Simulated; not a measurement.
# CsEu, PBE: a self-consistent calculation at fixed positions

Program: an electronic-structure code (development build), plane waves with its own PAW datasets. The cell is a slab in vacuum. It was generated, and needn't be a real material.

## Input

Lengths are in Å, energies in eV and positions fractional. Keys for the starting density, mixing and convergence are left out.

```yaml
crystal:
  lattice:
    - [4.389682, 0.0, 0.0]
    - [0.001737, -6.192835, 0.0]
    - [0.0, 0.0, 17.23194826]
  atoms:
    - { symbol: Cs, position: [0.018401, 0.740537, 0.50673018] }
    - { symbol: Eu, position: [0.441857, 0.212253, 0.49326982], spin: 7.0 }
kpoints:
  mp_grid: { grid: [4, 3, 1], shift: [0.0, 0.0, 0.0] }
magnetization:
  spin_polarized: true
scf:
  occupations: { method: fermi_dirac }
  lower_state_search: "off"
hamiltonian:
  pseudopotentials: { kind: paw }
  xc: pbe
efield:
  axis: 3
  dipole_correction: true
  amplitude: 0.16
basis:
  ecutwfc: 420
```

## Result

- Free energy: -14435.2127 eV per cell, -7217.6064 eV per atom (its zero depends on the PAW datasets)
- Energy extrapolated to zero smearing: -14435.1427 eV per cell
- Valence electrons: 26
- k-points at the start of the run: 7
- Spin: collinear
- Total spin moment of the cell: about 7.9 μB

Electrons near each atom are the smooth valence density's integral over a sphere (radii in Å: Cs 1.40, Eu 1.40). The spheres may overlap, only waves up to 11 Å⁻¹ are summed, and the values aren't ionic charges. The spin moments are the program's own, from other spheres that don't overlap.

| Atom | Electrons | Spin moment, μB |
|---|---|---|
| Cs 1 | 6.70 | 0.06 |
| Eu 2 | 14.80 | 7.14 |

Long-wave Fourier components of the smooth valence density, as its integral over the cell times exp(-iG·r), in electrons:

| h k l | d, Å | Re | Im |
|---|---|---|---|
| 0 0 1 | 17.232 | -25.2 | -0.38 |
| 0 0 2 | 8.616 | 23.2 | 0.70 |
| 0 1 0 | 6.193 | 2.99 | -7.48 |
| 0 1 1 | 5.828 | -3.77 | 7.24 |
| 0 1 -1 | 5.828 | -2.10 | 7.56 |
| 0 0 3 | 5.744 | -20.4 | -0.97 |
| 0 1 2 | 5.029 | 4.35 | -6.91 |
| 0 1 -2 | 5.029 | 1.22 | -7.51 |
| 1 0 0 | 4.390 | -6.54 | -4.97 |
| 0 0 4 | 4.308 | 17.5 | 1.22 |
| 1 0 1 | 4.254 | 6.36 | 5.60 |
| 1 0 -1 | 4.254 | 6.68 | 4.19 |
| 0 1 3 | 4.211 | -4.70 | 6.56 |
| 0 1 -3 | 4.211 | -0.46 | 7.37 |

This state isn't known to be the ground state.
